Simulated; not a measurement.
# Lu2Cl6, a composed functional: a self-consistent calculation at fixed positions

Program: an electronic-structure code (development build), plane waves with its own PAW datasets. The cell is a known structure type with other elements put in, at an estimated volume. It was generated, and needn't be a real material.

## Input

Lengths are in Å, energies in eV and positions fractional. Keys for the starting density, mixing and convergence are left out.

```yaml
crystal:
  lattice:
    - [7.291672, 0.0, 0.0]
    - [-3.645836, 6.314776, 0.0]
    - [0.0, 0.0, 4.187277]
  atoms:
    - { symbol: Lu, position: [0.3333, 0.6667, 0.25] }
    - { symbol: Lu, position: [0.6666, 0.3333, 0.75] }
    - { symbol: Cl, position: [0.375, 0.292, 0.25] }
    - { symbol: Cl, position: [0.083, 0.375, 0.75] }
    - { symbol: Cl, position: [0.708, 0.083, 0.25] }
    - { symbol: Cl, position: [0.625, 0.708, 0.75] }
    - { symbol: Cl, position: [0.917, 0.625, 0.25] }
    - { symbol: Cl, position: [0.292, 0.917, 0.75] }
kpoints:
  mp_grid: { grid: [3, 3, 4], shift: [0.0, 0.0, 0.0] }
magnetization:
  spin_polarized: false
scf:
  occupations: { method: tetrahedron }
  lower_state_search: "off"
hamiltonian:
  pseudopotentials: { kind: paw }
  xc: { exchange: r2scan, correlation: pbesol }
basis:
  ecutwfc: 500
```

## Result

- Free energy: -36049.8476 eV per cell, -4506.2309 eV per atom (its zero depends on the PAW datasets)
- Valence electrons: 92
- k-points at the start of the run: 15
- Spin: not polarised

Electrons near each atom are the smooth valence density's integral over a sphere (radii in Å: Lu 1.40, Cl 1.28). The spheres may overlap, only waves up to 11 Å⁻¹ are summed, and the values aren't ionic charges.

| Atom | Electrons |
|---|---|
| Lu 1 | 22.50 |
| Lu 2 | 22.50 |
| Cl 3 | 6.26 |
| Cl 4 | 6.26 |
| Cl 5 | 6.26 |
| Cl 6 | 6.26 |
| Cl 7 | 6.26 |
| Cl 8 | 6.26 |

Long-wave Fourier components of the smooth valence density, as the integral over the cell of the density times exp(-iG·r), in electrons:

| h k l | d, Å | Re | Im |
|---|---|---|---|
| 0 1 0 | 6.315 | -23.4 | 0.00 |
| 1 0 0 | 6.315 | -23.4 | -0.01 |
| 1 -1 0 | 6.315 | -23.4 | -0.01 |
| 1 1 0 | 3.646 | 27.0 | 0.01 |
| 1 -2 0 | 3.646 | 27.0 | 0.01 |
| 2 -1 0 | 3.646 | 27.0 | 0.02 |
| 0 1 1 | 3.490 | 25.4 | 0.00 |
| 0 1 -1 | 3.490 | -25.4 | 0.00 |
| 1 0 1 | 3.490 | -25.4 | -0.01 |
| 1 0 -1 | 3.490 | 25.4 | 0.01 |
| 1 -1 1 | 3.490 | 25.4 | 0.01 |
| 1 -1 -1 | 3.490 | -25.4 | -0.01 |
| 0 2 0 | 3.157 | -20.1 | 0.00 |
| 2 0 0 | 3.157 | -20.1 | -0.01 |

This state isn't known to be the ground state.
